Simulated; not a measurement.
# Si2CoPt2, r2SCAN: a self-consistent calculation at fixed positions

Program: an electronic-structure code (development build), plane waves with its own PAW datasets. The cell is a known structure type with other elements put in, at an estimated volume. It was generated, and needn't be a real material.

## Input

Lengths are in Å, energies in eV and positions fractional. Keys for the starting density, mixing and convergence are left out.

```yaml
crystal:
  lattice:
    - [0.0, 3.732045, 0.0]
    - [3.732045, 0.0, 0.0]
    - [1.866023, 1.866023, -4.784788]
  atoms:
    - { symbol: Si, position: [0.378, 0.378, 0.244] }
    - { symbol: Si, position: [0.622, 0.622, 0.756] }
    - { symbol: Co, position: [0.0, 0.0, 0.0] }
    - { symbol: Pt, position: [0.75, 0.25, 0.5] }
    - { symbol: Pt, position: [0.25, 0.75, 0.5] }
kpoints:
  mp_grid: { grid: [5, 5, 4], shift: [0.5, 0.5, 0.5] }
magnetization:
  spin_polarized: false
scf:
  occupations: { method: fermi_dirac }
  lower_state_search: "off"
hamiltonian:
  pseudopotentials: { kind: paw }
  xc: r2scan
basis:
  ecutwfc: 500
```

## Result

- Free energy: -31481.5231 eV per cell, -6296.3046 eV per atom (its zero depends on the PAW datasets)
- Energy extrapolated to zero smearing: -31481.4627 eV per cell
- Valence electrons: 61
- k-points at the start of the run: 30
- Spin: not polarised

Electrons near each atom are the smooth valence density's integral over a sphere (radii in Å: Si 1.40, Co 1.39, Pt 1.40). The spheres may overlap, only waves up to 11 Å⁻¹ are summed, and the values aren't ionic charges.

| Atom | Electrons |
|---|---|
| Si 1 | 4.74 |
| Si 2 | 4.74 |
| Co 3 | 16.30 |
| Pt 4 | 17.96 |
| Pt 5 | 17.96 |

Long-wave Fourier components of the smooth valence density, as its integral over the cell times exp(-iG·r), in electrons:

| h k l | d, Å | Re | Im |
|---|---|---|---|
| 0 0 1 | 4.785 | -13.9 | 0.00 |
| 0 1 0 | 3.477 | 11.3 | 0.00 |
| 0 1 1 | 3.477 | 11.3 | 0.00 |
| 1 0 0 | 3.477 | 11.3 | 0.00 |
| 1 0 1 | 3.477 | 11.3 | 0.00 |
| 1 -1 0 | 2.639 | -5.96 | 0.00 |
| 1 1 1 | 2.639 | -5.97 | 0.00 |
| 0 1 2 | 2.425 | 11.8 | 0.00 |
| 0 1 -1 | 2.425 | 11.8 | 0.00 |
| 1 0 2 | 2.425 | 11.8 | 0.00 |
| 1 0 -1 | 2.425 | 11.8 | 0.00 |
| 0 0 2 | 2.392 | 27.1 | 0.00 |
| 1 -1 -1 | 2.311 | 26.9 | 0.00 |
| 1 1 0 | 2.311 | 26.9 | 0.00 |

This state isn't known to be the ground state.
